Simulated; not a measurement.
# Cd2Bi4S8, PBE: a self-consistent calculation at fixed positions

Program: an electronic-structure code (development build), plane waves with its own PAW datasets. The cell is a known structure type with other elements put in, then strained and with its atoms displaced. It was generated, and needn't be a real material.

## Input

Lengths are in Å, energies in eV and positions fractional. Keys for the starting density, mixing and convergence are left out.

```yaml
crystal:
  lattice:
    - [-0.126366, 4.03365, -0.046698]
    - [7.167247, -2.237343, -0.059495]
    - [-0.379305, 2.172831, -12.284634]
  atoms:
    - { symbol: Cd, position: [0.996008, 0.999683, 0.001272] }
    - { symbol: Cd, position: [0.985296, 0.497293, 0.507461] }
    - { symbol: Bi, position: [0.218488, 0.087236, 0.631976] }
    - { symbol: Bi, position: [0.773429, 0.91379, 0.364253] }
    - { symbol: Bi, position: [0.340755, 0.54815, 0.858463] }
    - { symbol: Bi, position: [0.634324, 0.435234, 0.136916] }
    - { symbol: S, position: [0.675576, 0.322268, 0.935272] }
    - { symbol: S, position: [0.314767, 0.701794, 0.068647] }
    - { symbol: S, position: [0.033761, 0.843558, 0.823247] }
    - { symbol: S, position: [0.974797, 0.16201, 0.169927] }
    - { symbol: S, position: [0.631064, 0.830037, 0.573677] }
    - { symbol: S, position: [0.390351, 0.181917, 0.42303] }
    - { symbol: S, position: [0.843647, 0.366216, 0.678736] }
    - { symbol: S, position: [0.157735, 0.627965, 0.325177] }
kpoints:
  mp_grid: { grid: [5, 3, 2], shift: [0.5, 0.5, 0.5] }
magnetization:
  spin_polarized: false
scf:
  occupations: { method: fermi_dirac }
hamiltonian:
  pseudopotentials: { kind: paw }
  xc: pbe
basis:
  ecutwfc: 420
```

## Result

- Free energy: -73316.7388 eV per cell, -5236.9099 eV per atom (its zero depends on the PAW datasets)
- Energy extrapolated to zero smearing: -73316.7386 eV per cell
- Valence electrons: 148
- k-points at the start of the run: 15
- Spin: not polarised

Electrons near each atom are the smooth valence density's integral over a sphere (radii in Å: Cd 1.40, Bi 1.40, S 1.32). The spheres may overlap, only waves up to 11 Å⁻¹ are summed, and the values aren't ionic charges.

| Atom | Electrons |
|---|---|
| Cd 1 | 18.74 |
| Cd 2 | 18.77 |
| Bi 3 | 12.65 |
| Bi 4 | 12.62 |
| Bi 5 | 12.60 |
| Bi 6 | 12.63 |
| S 7 | 5.32 |
| S 8 | 5.21 |
| S 9 | 5.26 |
| S 10 | 5.32 |
| S 11 | 5.27 |
| S 12 | 5.25 |
| S 13 | 5.34 |
| S 14 | 5.25 |

Long-wave Fourier components of the smooth valence density, as its integral over the cell times exp(-iG·r), in electrons:

| h k l | d, Å | Re | Im |
|---|---|---|---|
| 0 0 1 | 12.261 | -0.22 | 0.73 |
| 0 1 0 | 7.094 | -2.72 | -1.67 |
| 0 1 -1 | 6.175 | 3.04 | 1.33 |
| 0 0 2 | 6.131 | 29.2 | -2.26 |
| 0 1 1 | 6.106 | 6.57 | -1.80 |
| 0 1 -2 | 4.668 | 20.4 | -0.73 |
| 0 1 2 | 4.609 | -14.9 | -0.26 |
| 0 0 3 | 4.087 | 0.26 | 0.70 |
| 1 -1 1 | 3.905 | 26.9 | 0.13 |
| 1 -1 0 | 3.872 | 11.1 | -0.77 |
| 1 0 1 | 3.778 | 10.4 | 0.26 |
| 1 0 0 | 3.756 | 24.9 | 1.02 |
| 1 -1 2 | 3.587 | -19.5 | -1.46 |
| 0 1 -3 | 3.561 | 45.5 | 2.61 |

This state isn't known to be the ground state.
